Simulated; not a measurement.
# Ca6Ag2C7, r2SCAN: a self-consistent calculation at fixed positions

Program: an electronic-structure code (development build), plane waves with its own PAW datasets. The cell is a known structure type with other elements put in, at an estimated volume. It was generated, and needn't be a real material.

## Input

Lengths are in Å, energies in eV and positions fractional. Keys for the starting density, mixing and convergence are left out.

```yaml
crystal:
  lattice:
    - [0.0, 4.037902, 0.0]
    - [6.306789, -2.018951, 0.0]
    - [0.759787, 0.0, -10.923012]
  atoms:
    - { symbol: Ca, position: [0.63732, 0.27464, 0.99687] }
    - { symbol: Ca, position: [0.36268, 0.72536, 0.00313] }
    - { symbol: Ca, position: [0.46213, 0.92426, 0.70062] }
    - { symbol: Ca, position: [0.53787, 0.07574, 0.29938] }
    - { symbol: Ca, position: [0.19481, 0.38962, 0.70687] }
    - { symbol: Ca, position: [0.80519, 0.61038, 0.29313] }
    - { symbol: Ag, position: [0.83052, 0.66104, 0.61118] }
    - { symbol: Ag, position: [0.16948, 0.33896, 0.38882] }
    - { symbol: C, position: [0.81799, 0.63598, 0.82444] }
    - { symbol: C, position: [0.18201, 0.36402, 0.17556] }
    - { symbol: C, position: [0.01039, 0.02078, 0.88194] }
    - { symbol: C, position: [0.98961, 0.97922, 0.11806] }
    - { symbol: C, position: [0.65953, 0.31906, 0.51844] }
    - { symbol: C, position: [0.34047, 0.68094, 0.48156] }
    - { symbol: C, position: [0.0, 0.0, 0.5] }
kpoints:
  mp_grid: { grid: [5, 3, 2], shift: [0.5, 0.5, 0.5] }
magnetization:
  spin_polarized: false
scf:
  occupations: { method: methfessel_paxton, width: 0.0161 }
  lower_state_search: "off"
hamiltonian:
  pseudopotentials: { kind: paw }
  xc: r2scan
basis:
  ecutwfc: 500
```

## Result

- Free energy: -27881.2837 eV per cell, -1858.7522 eV per atom (its zero depends on the PAW datasets)
- Energy extrapolated to zero smearing: -27881.2838 eV per cell
- Valence electrons: 126
- k-points at the start of the run: 15
- Spin: not polarised

Electrons near each atom are the smooth valence density's integral over a sphere (radii in Å: Ca 1.40, Ag 1.40, C 1.06). The spheres may overlap, only waves up to 11 Å⁻¹ are summed, and the values aren't ionic charges.

| Atom | Electrons |
|---|---|
| Ca 1 | 8.36 |
| Ca 2 | 8.36 |
| Ca 3 | 8.42 |
| Ca 4 | 8.42 |
| Ca 5 | 8.44 |
| Ca 6 | 8.44 |
| Ag 7 | 18.27 |
| Ag 8 | 18.27 |
| C 9 | 3.29 |
| C 10 | 3.29 |
| C 11 | 3.18 |
| C 12 | 3.18 |
| C 13 | 3.23 |
| C 14 | 3.23 |
| C 15 | 3.18 |

Long-wave Fourier components of the smooth valence density, as its integral over the cell times exp(-iG·r), in electrons:

| h k l | d, Å | Re | Im |
|---|---|---|---|
| 0 0 1 | 10.923 | -22.4 | 0.00 |
| 0 1 0 | 6.292 | -15.8 | 0.00 |
| 0 1 1 | 5.623 | -6.08 | 0.00 |
| 0 0 2 | 5.462 | 1.65 | 0.00 |
| 0 1 -1 | 5.295 | 30.7 | 0.00 |
| 0 1 2 | 4.274 | 18.6 | 0.00 |
| 0 1 -2 | 3.990 | -22.4 | 0.00 |
| 1 0 0 | 3.845 | 4.94 | 0.00 |
| 1 -1 0 | 3.845 | 4.94 | 0.00 |
| 1 0 1 | 3.651 | -17.4 | 0.00 |
| 1 -1 -1 | 3.651 | -17.4 | 0.00 |
| 0 0 3 | 3.641 | 29.9 | 0.00 |
| 1 0 -1 | 3.603 | -4.39 | 0.00 |
| 1 -1 1 | 3.603 | -4.37 | 0.00 |

This state isn't known to be the ground state.
